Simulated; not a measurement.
# Mn2Sn4Sr2, a composed functional: a self-consistent calculation at fixed positions

Program: an electronic-structure code (development build), plane waves with its own PAW datasets. The cell is a known structure type with other elements put in, at an estimated volume. It was generated, and needn't be a real material.

## Input

Lengths are in Å, energies in eV and positions fractional. Keys for the starting density, mixing and convergence are left out.

```yaml
crystal:
  lattice:
    - [0.0, 4.379352, 0.0]
    - [4.379352, 0.0, 0.0]
    - [2.189676, 2.189676, -11.765279]
  atoms:
    - { symbol: Mn, position: [0.75, 0.25, 0.5] }
    - { symbol: Mn, position: [0.25, 0.75, 0.5] }
    - { symbol: Sn, position: [0.5, 0.0, 0.0] }
    - { symbol: Sn, position: [0.0, 0.5, 0.0] }
    - { symbol: Sn, position: [0.3179, 0.3179, 0.3642] }
    - { symbol: Sn, position: [0.6821, 0.6821, 0.6358] }
    - { symbol: Sr, position: [0.1123, 0.1123, 0.7754] }
    - { symbol: Sr, position: [0.8877, 0.8877, 0.2246] }
kpoints:
  mp_grid: { grid: [3, 3, 1], shift: [0, 0, 0] }
magnetization:
  spin_polarized: false
scf:
  occupations: { method: fermi_dirac }
hamiltonian:
  pseudopotentials: { kind: paw }
  xc:
    exchange: pbe
    correlation: pbe
    exx: { coeff: 0.142, omega: 0.335 }
basis:
  ecutwfc: 420
```

## Result

The hybrid ran on the mesh above. Its free energy and density were then corrected to a 4×4×2 mesh, by adding the change that a PBE run showed between the two meshes.

- Free energy: -38990.8285 eV per cell, -4873.8536 eV per atom (its zero depends on the PAW datasets)
- Valence electrons: 106
- k-points at the start of the run: 4
- Spin: not polarised

Electrons near each atom are the smooth valence density's integral over a sphere (radii in Å: Mn 1.40, Sn 1.40, Sr 1.40). The spheres may overlap, only waves up to 11 Å⁻¹ are summed, and the values aren't ionic charges.

| Atom | Electrons |
|---|---|
| Mn 1 | 14.21 |
| Mn 2 | 14.21 |
| Sn 3 | 12.22 |
| Sn 4 | 12.22 |
| Sn 5 | 12.36 |
| Sn 6 | 12.36 |
| Sr 7 | 8.01 |
| Sr 8 | 8.01 |

Long-wave Fourier components of the smooth valence density, as its integral over the cell times exp(-iG·r), in electrons:

| h k l | d, Å | Re | Im |
|---|---|---|---|
| 0 0 1 | 11.765 | -17.1 | 0.00 |
| 0 0 2 | 5.883 | 32.8 | 0.00 |
| 0 1 0 | 4.305 | 1.10 | 0.00 |
| 0 1 1 | 4.305 | 1.10 | 0.00 |
| 1 0 0 | 4.305 | 1.10 | 0.00 |
| 1 0 1 | 4.305 | 1.10 | 0.00 |
| 0 0 3 | 3.922 | 7.03 | 0.00 |
| 0 1 -1 | 3.824 | 12.7 | 0.00 |
| 1 0 -1 | 3.824 | 12.7 | 0.00 |
| 0 1 2 | 3.824 | 12.7 | 0.00 |
| 1 0 2 | 3.824 | 12.7 | 0.00 |
| 0 1 3 | 3.206 | -23.6 | 0.00 |
| 0 1 -2 | 3.206 | -23.7 | 0.00 |
| 1 0 3 | 3.206 | -23.6 | 0.00 |

This state isn't known to be the ground state.
